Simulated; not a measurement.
# Ba2Ti2O6, PBE +U: a self-consistent calculation at fixed positions

Program: an electronic-structure code (development build), plane waves with its own PAW datasets. The cell matches entry 1559964 of the Crystallography Open Database, at 1.030 times its volume per atom.

## Input

Lengths are in Å, energies in eV and positions fractional. Keys for the starting density, mixing and convergence are left out.

```yaml
crystal:
  lattice:
    - [4.03040689, 4.03040689, 0.0]
    - [4.03040689, -4.03040689, 0.0]
    - [0.0, 0.0, 4.06328257]
  atoms:
    - { symbol: Ba, position: [0.0, 0.0, 0.0] }
    - { symbol: Ba, position: [0.5, 0.5, 0.0] }
    - { symbol: Ti, position: [0.0, 0.5, 0.522] }
    - { symbol: Ti, position: [0.5, 0.0, 0.522] }
    - { symbol: O, position: [0.0, 0.5, 0.979] }
    - { symbol: O, position: [0.5, 0.0, 0.979] }
    - { symbol: O, position: [0.25, 0.25, 0.488] }
    - { symbol: O, position: [0.75, 0.75, 0.488] }
    - { symbol: O, position: [0.25, 0.75, 0.488] }
    - { symbol: O, position: [0.75, 0.25, 0.488] }
kpoints:
  mp_grid: { grid: [3, 3, 5], shift: [0.5, 0.5, 0.5] }
magnetization:
  spin_polarized: true
scf:
  occupations: { method: cold, width: 0.1022 }
hamiltonian:
  pseudopotentials: { kind: paw }
  xc: pbe
  hubbard:
    projectors: all-electron-ortho-atomic
    sites: [{ species: Ti, l: d, u_eff: 4.82 }]
basis:
  ecutwfc: 420
```

## Result

- Free energy: -20310.8758 eV per cell, -2031.0876 eV per atom (its zero depends on the PAW datasets)
- Energy extrapolated to zero smearing: -20310.8758 eV per cell
- Valence electrons: 80
- k-points at the start of the run: 9
- Spin: collinear, with every site's spin moment under 0.01 μB

Electrons near each atom are the smooth valence density's integral over a sphere (radii in Å: Ba 1.40, Ti 1.40, O 0.95). The spheres may overlap, only waves up to 11 Å⁻¹ are summed, and the values aren't ionic charges.

| Atom | Electrons |
|---|---|
| Ba 1 | 7.44 |
| Ba 2 | 7.44 |
| Ti 3 | 11.55 |
| Ti 4 | 11.55 |
| O 5 | 5.73 |
| O 6 | 5.73 |
| O 7 | 5.71 |
| O 8 | 5.71 |
| O 9 | 5.71 |
| O 10 | 5.71 |

Long-wave Fourier components of the smooth valence density, as its integral over the cell times exp(-iG·r), in electrons:

| h k l | d, Å | Re | Im |
|---|---|---|---|
| 0 0 1 | 4.063 | -16.8 | 2.23 |
| 1 1 0 | 4.030 | -16.9 | 0.00 |
| 1 -1 0 | 4.030 | -16.9 | 0.00 |
| 1 1 1 | 2.861 | 11.0 | -3.10 |
| 1 1 -1 | 2.861 | 11.0 | 3.10 |
| 1 -1 1 | 2.861 | 11.0 | -3.10 |
| 1 -1 -1 | 2.861 | 11.0 | 3.10 |
| 0 2 0 | 2.850 | 11.0 | 0.00 |
| 2 0 0 | 2.850 | 11.0 | 0.00 |
| 0 2 1 | 2.333 | 14.5 | 3.70 |
| 0 2 -1 | 2.333 | 14.5 | -3.70 |
| 2 0 1 | 2.333 | 14.5 | 3.70 |
| 2 0 -1 | 2.333 | 14.5 | -3.70 |
| 0 0 2 | 2.032 | 29.6 | 0.92 |

This state isn't known to be the ground state.
